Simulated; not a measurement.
# Pd5Sr, HSE06: a self-consistent calculation at fixed positions

Program: an electronic-structure code (development build), plane waves with its own PAW datasets. The cell matches entry 1523822 of the Crystallography Open Database, at 1.048 times its volume per atom.

## Input

Lengths are in Å, energies in eV and positions fractional. Keys for the starting density, mixing and convergence are left out.

```yaml
crystal:
  lattice:
    - [5.49543265, 0.0, 0.0]
    - [-2.74771633, 4.75918077, 0.0]
    - [0.0, 0.0, 4.48490678]
  atoms:
    - { symbol: Pd, position: [0.3333, 0.6667, 0.0], spin: 1.0 }
    - { symbol: Pd, position: [0.6666, 0.3333, 0.0], spin: 1.0 }
    - { symbol: Pd, position: [0.5, 0.0, 0.5], spin: 1.0 }
    - { symbol: Pd, position: [0.5, 0.5, 0.5], spin: 1.0 }
    - { symbol: Pd, position: [0.0, 0.5, 0.5], spin: 1.0 }
    - { symbol: Sr, position: [0.0, 0.0, 0.0], spin: 0.0 }
kpoints:
  mp_grid: { grid: [4, 4, 4], shift: [0, 0, 0] }
magnetization:
  spin_polarized: true
scf:
  occupations: { method: fermi_dirac, width: 0.0866 }
hamiltonian:
  pseudopotentials: { kind: paw }
  xc: hse06
basis:
  ecutwfc: 420
```

## Result

- Free energy: -38425.5658 eV per cell, -6404.2610 eV per atom (its zero depends on the PAW datasets)
- Energy extrapolated to zero smearing: -38425.5398 eV per cell
- Valence electrons: 100
- k-points at the start of the run: 21
- Spin: collinear, with every site's spin moment under 0.01 μB

Electrons near each atom are the smooth valence density's integral over a sphere (radii in Å: Pd 1.40, Sr 1.40). The spheres may overlap, only waves up to 11 Å⁻¹ are summed, and the values aren't ionic charges.

| Atom | Electrons |
|---|---|
| Pd 1 | 17.29 |
| Pd 2 | 17.29 |
| Pd 3 | 17.30 |
| Pd 4 | 17.30 |
| Pd 5 | 17.30 |
| Sr 6 | 7.99 |

Long-wave Fourier components of the smooth valence density, as its integral over the cell times exp(-iG·r), in electrons:

| h k l | d, Å | Re | Im |
|---|---|---|---|
| 1 0 0 | 4.759 | -23.2 | 0.00 |
| 1 -1 0 | 4.759 | -23.2 | 0.00 |
| 0 1 0 | 4.759 | -23.2 | 0.00 |
| 0 0 1 | 4.485 | -7.97 | 0.00 |
| 1 0 1 | 3.264 | 5.04 | 0.00 |
| 1 0 -1 | 3.264 | 5.04 | 0.00 |
| 1 -1 1 | 3.264 | 5.04 | 0.00 |
| 1 -1 -1 | 3.264 | 5.04 | 0.00 |
| 0 1 1 | 3.264 | 5.04 | 0.00 |
| 0 1 -1 | 3.264 | 5.04 | 0.00 |
| 2 -1 0 | 2.748 | 14.8 | 0.01 |
| 1 1 0 | 2.748 | 14.8 | 0.01 |
| 1 -2 0 | 2.748 | 14.8 | 0.01 |
| 2 0 0 | 2.380 | 22.0 | -0.01 |

This state isn't known to be the ground state.
